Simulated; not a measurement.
# Ba2Ge2Cd2Mn4As4Nb2, PBE: a self-consistent calculation at fixed positions

Program: an electronic-structure code (development build), plane waves with its own PAW datasets. The cell is a stack of two films. It was generated, and needn't be a real material.

## Input

Lengths are in Å, energies in eV and positions fractional. Keys for the starting density, mixing and convergence are left out.

```yaml
crystal:
  lattice:
    - [4.497771, -0.016772, 0.014995]
    - [-2.26341, 3.87495, 0.098084]
    - [0.07655, 0.622379, 21.885571]
  atoms:
    - { symbol: Ba, position: [0.237134, 0.924716, 0.051156] }
    - { symbol: Ba, position: [0.157178, 0.927787, 0.295326] }
    - { symbol: Ge, position: [0.620586, 0.631358, 0.415996] }
    - { symbol: Ge, position: [0.903764, 0.271008, 0.18511] }
    - { symbol: Cd, position: [0.564975, 0.625744, 0.180014] }
    - { symbol: Cd, position: [0.836966, 0.275318, 0.417405] }
    - { symbol: Mn, position: [0.663174, 0.564059, 0.705115] }
    - { symbol: Mn, position: [0.690026, 0.587577, 0.959632] }
    - { symbol: Mn, position: [0.024528, 0.277674, 0.510373] }
    - { symbol: Mn, position: [0.066946, 0.263649, 0.779027] }
    - { symbol: As, position: [0.747937, 0.64275, 0.559092] }
    - { symbol: As, position: [0.792702, 0.551031, 0.813168] }
    - { symbol: As, position: [0.069802, 0.248366, 0.684074] }
    - { symbol: As, position: [0.032798, 0.242744, 0.930323] }
    - { symbol: Nb, position: [0.379592, 0.983566, 0.618622] }
    - { symbol: Nb, position: [0.335001, 0.897475, 0.868982] }
kpoints:
  mp_grid: { grid: [5, 5, 1], shift: [0.5, 0.5, 0.0] }
magnetization:
  spin_polarized: false
scf:
  occupations: { method: fermi_dirac }
  lower_state_search: "off"
hamiltonian:
  pseudopotentials: { kind: paw }
  xc: pbe
basis:
  ecutwfc: 420
```

## Result

- Free energy: -81114.9401 eV per cell, -5069.6838 eV per atom (its zero depends on the PAW datasets)
- Energy extrapolated to zero smearing: -81114.4682 eV per cell
- Valence electrons: 234
- k-points at the start of the run: 13
- Spin: not polarised

Electrons near each atom are the smooth valence density's integral over a sphere (radii in Å: Ba 1.40, Ge 1.40, Cd 1.40, Mn 1.40, As 1.40, Nb 1.40). The spheres may overlap, only waves up to 11 Å⁻¹ are summed, and the values aren't ionic charges.

| Atom | Electrons |
|---|---|
| Ba 1 | 7.39 |
| Ba 2 | 7.37 |
| Ge 3 | 13.02 |
| Ge 4 | 12.96 |
| Cd 5 | 18.92 |
| Cd 6 | 19.25 |
| Mn 7 | 14.38 |
| Mn 8 | 14.24 |
| Mn 9 | 14.32 |
| Mn 10 | 14.71 |
| As 11 | 13.96 |
| As 12 | 14.31 |
| As 13 | 14.49 |
| As 14 | 14.06 |
| Nb 15 | 11.00 |
| Nb 16 | 11.12 |

Long-wave Fourier components of the smooth valence density, as its integral over the cell times exp(-iG·r), in electrons:

| h k l | d, Å | Re | Im |
|---|---|---|---|
| 0 0 1 | 21.860 | -12.0 | 30.8 |
| 0 0 2 | 10.930 | -4.19 | 6.67 |
| 0 0 3 | 7.287 | -24.3 | -0.32 |
| 0 0 4 | 5.465 | -1.58 | 50.2 |
| 0 0 5 | 4.372 | 30.6 | 17.9 |
| 1 -1 0 | 3.900 | 28.2 | 14.4 |
| 1 0 0 | 3.874 | 24.4 | 40.9 |
| 0 1 0 | 3.862 | -39.7 | -19.9 |
| 1 -1 -1 | 3.854 | -7.68 | -18.3 |
| 0 1 1 | 3.840 | 12.7 | 7.07 |
| 1 0 1 | 3.837 | 2.77 | 1.06 |
| 1 -1 1 | 3.825 | 14.9 | 2.16 |
| 1 0 -1 | 3.792 | -15.1 | -30.8 |
| 0 1 -1 | 3.767 | -7.37 | 17.6 |

This state isn't known to be the ground state.
